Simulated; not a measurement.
# Bi2Cu4O4, r2SCAN: a self-consistent calculation at fixed positions

Program: an electronic-structure code (development build), plane waves with its own PAW datasets. The cell is a known structure type with other elements put in, at an estimated volume. It was generated, and needn't be a real material.

## Input

Lengths are in Å, energies in eV and positions fractional. Keys for the starting density, mixing and convergence are left out.

```yaml
crystal:
  lattice:
    - [0.0, 6.19411908, 0.0]
    - [5.65474351, 0.0, 0.0]
    - [2.82737125, 3.09705954, -4.58725095]
  atoms:
    - { symbol: Bi, position: [0.359, 0.109, 0.782] }
    - { symbol: Bi, position: [0.641, 0.891, 0.218] }
    - { symbol: Cu, position: [0.5, 0.5, 0.0] }
    - { symbol: Cu, position: [0.0, 0.5, 0.0] }
    - { symbol: O, position: [0.834, 0.298, 0.404] }
    - { symbol: O, position: [0.262, 0.298, 0.404] }
    - { symbol: O, position: [0.166, 0.702, 0.596] }
    - { symbol: O, position: [0.738, 0.702, 0.596] }
    - { symbol: Cu, position: [0.0, 0.0, 0.5] }
    - { symbol: Cu, position: [0.0, 0.5, 0.5] }
kpoints:
  mp_grid: { grid: [4, 4, 4], shift: [0.0, 0.0, 0.0] }
magnetization:
  spin_polarized: false
scf:
  occupations: { method: tetrahedron }
  lower_state_search: "off"
hamiltonian:
  pseudopotentials: { kind: paw }
  xc: r2scan
basis:
  ecutwfc: 500
```

## Result

- Free energy: -53614.8502 eV per cell, -5361.4850 eV per atom (its zero depends on the PAW datasets)
- Valence electrons: 130
- k-points at the start of the run: 18
- Spin: not polarised

Electrons near each atom are the smooth valence density's integral over a sphere (radii in Å: Bi 1.40, Cu 1.40, O 0.95). The spheres may overlap, only waves up to 11 Å⁻¹ are summed, and the values aren't ionic charges.

| Atom | Electrons |
|---|---|
| Bi 1 | 12.61 |
| Bi 2 | 12.61 |
| Cu 3 | 18.89 |
| Cu 4 | 18.89 |
| O 5 | 5.65 |
| O 6 | 5.65 |
| O 7 | 5.65 |
| O 8 | 5.65 |
| Cu 9 | 18.91 |
| Cu 10 | 18.91 |

Long-wave Fourier components of the smooth valence density, as its integral over the cell times exp(-iG·r), in electrons:

| h k l | d, Å | Re | Im |
|---|---|---|---|
| 1 0 0 | 5.134 | 24.1 | 0.00 |
| 1 0 1 | 5.134 | -24.1 | 0.00 |
| 0 1 0 | 4.814 | -22.8 | 0.00 |
| 0 1 1 | 4.814 | -22.8 | 0.00 |
| 0 0 1 | 4.587 | -13.1 | 0.00 |
| 2 0 1 | 3.097 | 0.26 | 0.00 |
| 1 1 0 | 3.088 | -18.1 | 0.00 |
| 1 -1 1 | 3.088 | 18.1 | 0.00 |
| 1 -1 -1 | 3.088 | -18.1 | 0.00 |
| 1 1 2 | 3.088 | 18.1 | 0.00 |
| 0 2 1 | 2.827 | 31.5 | 0.00 |
| 1 0 2 | 2.742 | 42.9 | 0.00 |
| 1 0 -1 | 2.742 | -42.9 | 0.00 |
| 0 1 2 | 2.690 | -21.0 | 0.00 |

This state isn't known to be the ground state.
